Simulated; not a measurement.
# NdAu, PBE: a self-consistent calculation at fixed positions

Program: an electronic-structure code (development build), plane waves with its own PAW datasets. The cell matches entry 1510256 of the Crystallography Open Database, at 0.976 times its volume per atom.

## Input

Lengths are in Å, energies in eV and positions fractional. Keys for the starting density, mixing and convergence are left out.

```yaml
crystal:
  lattice:
    - [3.629734, 0.0, 0.0]
    - [0.0, 3.629734, 0.0]
    - [0.0, 0.0, 3.629734]
  atoms:
    - { symbol: Nd, position: [0.5, 0.5, 0.5] }
    - { symbol: Au, position: [0.0, 0.0, 0.0] }
kpoints:
  mp_grid: { grid: [5, 5, 5], shift: [0.5, 0.5, 0.5] }
magnetization:
  spin_polarized: false
scf:
  occupations: { method: fermi_dirac }
  lower_state_search: "off"
hamiltonian:
  pseudopotentials: { kind: paw }
  xc: pbe
basis:
  ecutwfc: 420
```

## Result

- Free energy: -20480.2122 eV per cell, -10240.1061 eV per atom (its zero depends on the PAW datasets)
- Energy extrapolated to zero smearing: -20479.9133 eV per cell
- Valence electrons: 33
- k-points at the start of the run: 10
- Spin: not polarised

Electrons near each atom are the smooth valence density's integral over a sphere (radii in Å: Nd 1.40, Au 1.40). The spheres may overlap, only waves up to 11 Å⁻¹ are summed, and the values aren't ionic charges.

| Atom | Electrons |
|---|---|
| Nd 1 | 11.57 |
| Au 2 | 17.89 |

Long-wave Fourier components of the smooth valence density, as its integral over the cell times exp(-iG·r), in electrons:

| h k l | d, Å | Re | Im |
|---|---|---|---|
| 0 0 1 | 3.630 | 5.51 | 0.00 |
| 0 1 0 | 3.630 | 5.51 | 0.00 |
| 1 0 0 | 3.630 | 5.51 | 0.00 |
| 0 1 1 | 2.567 | 15.2 | 0.00 |
| 0 1 -1 | 2.567 | 15.2 | 0.00 |
| 1 0 1 | 2.567 | 15.2 | 0.00 |
| 1 0 -1 | 2.567 | 15.2 | 0.00 |
| 1 1 0 | 2.567 | 15.2 | 0.00 |
| 1 -1 0 | 2.567 | 15.2 | 0.00 |
| 1 1 1 | 2.096 | 3.87 | 0.00 |
| 1 1 -1 | 2.096 | 3.87 | 0.00 |
| 1 -1 1 | 2.096 | 3.87 | 0.00 |
| 1 -1 -1 | 2.096 | 3.87 | 0.00 |
| 0 0 2 | 1.815 | 8.22 | 0.00 |

This state isn't known to be the ground state.
